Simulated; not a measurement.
# P2Cl2Ti2, PBEsol: a self-consistent calculation at fixed positions

Program: an electronic-structure code (development build), plane waves with its own PAW datasets. The cell is a known structure type with other elements put in, at an estimated volume. It was generated, and needn't be a real material.

## Input

Lengths are in Å, energies in eV and positions fractional. Keys for the starting density, mixing and convergence are left out.

```yaml
crystal:
  lattice:
    - [4.080983, 0.0, 0.0]
    - [0.0, 3.62287, 0.0]
    - [0.0, 0.0, 8.67182]
  atoms:
    - { symbol: P, position: [0.75, 0.75, 0.9446] }
    - { symbol: P, position: [0.25, 0.25, 0.0554] }
    - { symbol: Cl, position: [0.25, 0.25, 0.66804] }
    - { symbol: Cl, position: [0.75, 0.75, 0.33196] }
    - { symbol: Ti, position: [0.25, 0.75, 0.88068] }
    - { symbol: Ti, position: [0.75, 0.25, 0.11932] }
kpoints:
  mp_grid: { grid: [5, 5, 2], shift: [0.0, 0.5, 0.5] }
magnetization:
  spin_polarized: false
scf:
  occupations: { method: gaussian, width: 0.0267 }
  lower_state_search: "off"
hamiltonian:
  pseudopotentials: { kind: paw }
  xc: pbesol
basis:
  ecutwfc: 420
```

## Result

- Free energy: -8552.6817 eV per cell, -1425.4470 eV per atom (its zero depends on the PAW datasets)
- Energy extrapolated to zero smearing: -8552.6817 eV per cell
- Valence electrons: 48
- k-points at the start of the run: 9
- Spin: not polarised

Electrons near each atom are the smooth valence density's integral over a sphere (radii in Å: P 1.39, Cl 1.28, Ti 1.40). The spheres may overlap, only waves up to 11 Å⁻¹ are summed, and the values aren't ionic charges.

| Atom | Electrons |
|---|---|
| P 1 | 5.32 |
| P 2 | 5.32 |
| Cl 3 | 6.14 |
| Cl 4 | 6.14 |
| Ti 5 | 11.62 |
| Ti 6 | 11.62 |

Long-wave Fourier components of the smooth valence density, as its integral over the cell times exp(-iG·r), in electrons:

| h k l | d, Å | Re | Im |
|---|---|---|---|
| 0 0 1 | 8.672 | 18.2 | 0.00 |
| 0 0 2 | 4.336 | 1.07 | 0.00 |
| 1 0 1 | 3.692 | 17.2 | 0.00 |
| 1 0 -1 | 3.692 | -17.2 | 0.00 |
| 0 1 1 | 3.343 | -5.16 | 0.00 |
| 0 1 -1 | 3.343 | 5.16 | 0.00 |
| 1 0 2 | 2.972 | 6.34 | 0.00 |
| 1 0 -2 | 2.972 | -6.34 | 0.00 |
| 0 0 3 | 2.891 | -0.44 | 0.00 |
| 0 1 2 | 2.780 | -21.0 | 0.00 |
| 0 1 -2 | 2.780 | 21.0 | 0.00 |
| 1 1 0 | 2.709 | 4.55 | 0.00 |
| 1 -1 0 | 2.709 | -4.55 | 0.00 |
| 1 1 1 | 2.586 | 9.65 | 0.00 |

This state isn't known to be the ground state.
